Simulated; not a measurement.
# H8F4Li4, r2SCAN: a self-consistent calculation at fixed positions

Program: an electronic-structure code (development build), plane waves with its own PAW datasets. The cell is a known structure type with other elements put in, at an estimated volume. It was generated, and needn't be a real material.

## Input

Lengths are in Å, energies in eV and positions fractional. Keys for the starting density, mixing and convergence are left out.

```yaml
crystal:
  lattice:
    - [0.0, 5.128678, 0.0]
    - [5.128678, 0.0, 0.0]
    - [2.564339, 2.564339, -5.233553]
  atoms:
    - { symbol: H, position: [0.482, 0.509, 0.76] }
    - { symbol: H, position: [0.491, 0.242, 0.24] }
    - { symbol: H, position: [0.758, 0.731, 0.76] }
    - { symbol: H, position: [0.269, 0.518, 0.24] }
    - { symbol: F, position: [0.36, 0.3432, 0.7704] }
    - { symbol: F, position: [0.6568, 0.1304, 0.2296] }
    - { symbol: F, position: [0.8696, 0.8864, 0.7704] }
    - { symbol: F, position: [0.1136, 0.64, 0.2296] }
    - { symbol: Li, position: [0.0, 0.0, 0.0] }
    - { symbol: Li, position: [0.75, 0.25, 0.5] }
    - { symbol: Li, position: [0.5042, 0.0042, 0.9916] }
    - { symbol: Li, position: [0.9958, 0.4958, 0.0084] }
    - { symbol: H, position: [0.299, 0.421, 0.628] }
    - { symbol: H, position: [0.579, 0.927, 0.372] }
    - { symbol: H, position: [0.073, 0.951, 0.628] }
    - { symbol: H, position: [0.049, 0.701, 0.372] }
kpoints:
  mp_grid: { grid: [4, 4, 4], shift: [0.0, 0.0, 0.5] }
magnetization:
  spin_polarized: false
scf:
  occupations: { method: fermi_dirac }
  lower_state_search: "off"
hamiltonian:
  pseudopotentials: { kind: paw }
  xc: r2scan
basis:
  ecutwfc: 500
```

## Result

- Free energy: -4169.6369 eV per cell, -260.6023 eV per atom (its zero depends on the PAW datasets)
- Energy extrapolated to zero smearing: -4169.5899 eV per cell
- Valence electrons: 48
- k-points at the start of the run: 12
- Spin: not polarised

Electrons near each atom are the smooth valence density's integral over a sphere (radii in Å: H 0.66, F 0.96, Li 1.40). The spheres may overlap, only waves up to 11 Å⁻¹ are summed, and the values aren't ionic charges.

| Atom | Electrons |
|---|---|
| H 1 | 0.89 |
| H 2 | 0.89 |
| H 3 | 0.89 |
| H 4 | 0.89 |
| F 5 | 6.97 |
| F 6 | 6.97 |
| F 7 | 6.97 |
| F 8 | 6.97 |
| Li 9 | 2.99 |
| Li 10 | 2.62 |
| Li 11 | 2.80 |
| Li 12 | 2.80 |
| H 13 | 0.90 |
| H 14 | 0.90 |
| H 15 | 0.90 |
| H 16 | 0.90 |

Long-wave Fourier components of the smooth valence density, as its integral over the cell times exp(-iG·r), in electrons:

| h k l | d, Å | Re | Im |
|---|---|---|---|
| 0 0 1 | 5.234 | 5.77 | 0.00 |
| 0 1 0 | 4.606 | 2.58 | -2.04 |
| 0 1 1 | 4.606 | 2.58 | 2.04 |
| 1 0 0 | 4.606 | 2.58 | 2.04 |
| 1 0 1 | 4.606 | 2.58 | -2.04 |
| 1 1 1 | 3.627 | -2.11 | 0.00 |
| 1 -1 0 | 3.627 | -2.11 | 0.00 |
| 1 1 0 | 2.981 | -0.01 | 22.4 |
| 1 1 2 | 2.981 | -0.01 | -22.4 |
| 1 -1 1 | 2.981 | -0.01 | 22.4 |
| 1 -1 -1 | 2.981 | -0.01 | -22.4 |
| 0 1 2 | 2.885 | 0.95 | -0.34 |
| 0 1 -1 | 2.885 | 0.95 | 0.34 |
| 1 0 2 | 2.885 | 0.95 | 0.34 |

This state isn't known to be the ground state.
